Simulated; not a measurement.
# WBa2SbO6, PBE: a self-consistent calculation at fixed positions

Program: an electronic-structure code (development build), plane waves with its own PAW datasets. The cell is a known structure type with other elements put in, then strained and with its atoms displaced. It was generated, and needn't be a real material.

## Input

Lengths are in Å, energies in eV and positions fractional. Keys for the starting density, mixing and convergence are left out.

```yaml
crystal:
  lattice:
    - [-0.052209, 4.216249, 4.277031]
    - [4.151036, 0.009754, 4.215068]
    - [4.140585, 4.143836, 0.020205]
  atoms:
    - { symbol: W, position: [0.499706, 0.504687, 0.496682] }
    - { symbol: Ba, position: [0.246891, 0.269556, 0.251263] }
    - { symbol: Ba, position: [0.755162, 0.754578, 0.737855] }
    - { symbol: Sb, position: [0.004219, 0.997139, 0.012628] }
    - { symbol: O, position: [0.762051, 0.236234, 0.246658] }
    - { symbol: O, position: [0.240265, 0.757004, 0.229349] }
    - { symbol: O, position: [0.215771, 0.767187, 0.770631] }
    - { symbol: O, position: [0.766159, 0.235149, 0.774825] }
    - { symbol: O, position: [0.248168, 0.229795, 0.764276] }
    - { symbol: O, position: [0.761255, 0.763189, 0.240309] }
kpoints:
  mp_grid: { grid: [4, 4, 4], shift: [0.0, 0.5, 0.5] }
magnetization:
  spin_polarized: false
scf:
  occupations: { method: fermi_dirac, width: 0.0126 }
  lower_state_search: "off"
hamiltonian:
  pseudopotentials: { kind: paw }
  xc: pbe
basis:
  ecutwfc: 420
```

## Result

- Free energy: -32175.9318 eV per cell, -3217.5932 eV per atom (its zero depends on the PAW datasets)
- Energy extrapolated to zero smearing: -32175.9255 eV per cell
- Valence electrons: 85
- k-points at the start of the run: 32
- Spin: not polarised

Electrons near each atom are the smooth valence density's integral over a sphere (radii in Å: W 1.40, Ba 1.40, Sb 1.40, O 0.95). The spheres may overlap, only waves up to 11 Å⁻¹ are summed, and the values aren't ionic charges.

| Atom | Electrons |
|---|---|
| W 1 | 12.19 |
| Ba 2 | 7.38 |
| Ba 3 | 7.38 |
| Sb 4 | 14.06 |
| O 5 | 5.71 |
| O 6 | 5.75 |
| O 7 | 5.70 |
| O 8 | 5.68 |
| O 9 | 5.68 |
| O 10 | 5.69 |

Long-wave Fourier components of the smooth valence density, as its integral over the cell times exp(-iG·r), in electrons:

| h k l | d, Å | Re | Im |
|---|---|---|---|
| 1 0 0 | 4.915 | 4.33 | -0.24 |
| 1 1 1 | 4.833 | 4.60 | -0.97 |
| 0 1 0 | 4.820 | 3.45 | 0.57 |
| 0 0 1 | 4.803 | 3.73 | -1.18 |
| 1 1 0 | 4.235 | 20.1 | 1.31 |
| 1 0 1 | 4.174 | 20.1 | -1.18 |
| 0 1 1 | 4.171 | 20.1 | 0.59 |
| 2 1 1 | 3.002 | 14.0 | -0.02 |
| 1 0 -1 | 2.986 | 14.0 | -0.98 |
| 1 -1 0 | 2.973 | 13.9 | -0.46 |
| 1 2 1 | 2.958 | 13.5 | -1.49 |
| 0 1 -1 | 2.945 | 13.6 | -0.52 |
| 1 1 2 | 2.929 | 13.5 | -1.11 |
| 2 1 0 | 2.571 | 2.39 | 0.12 |

This state isn't known to be the ground state.
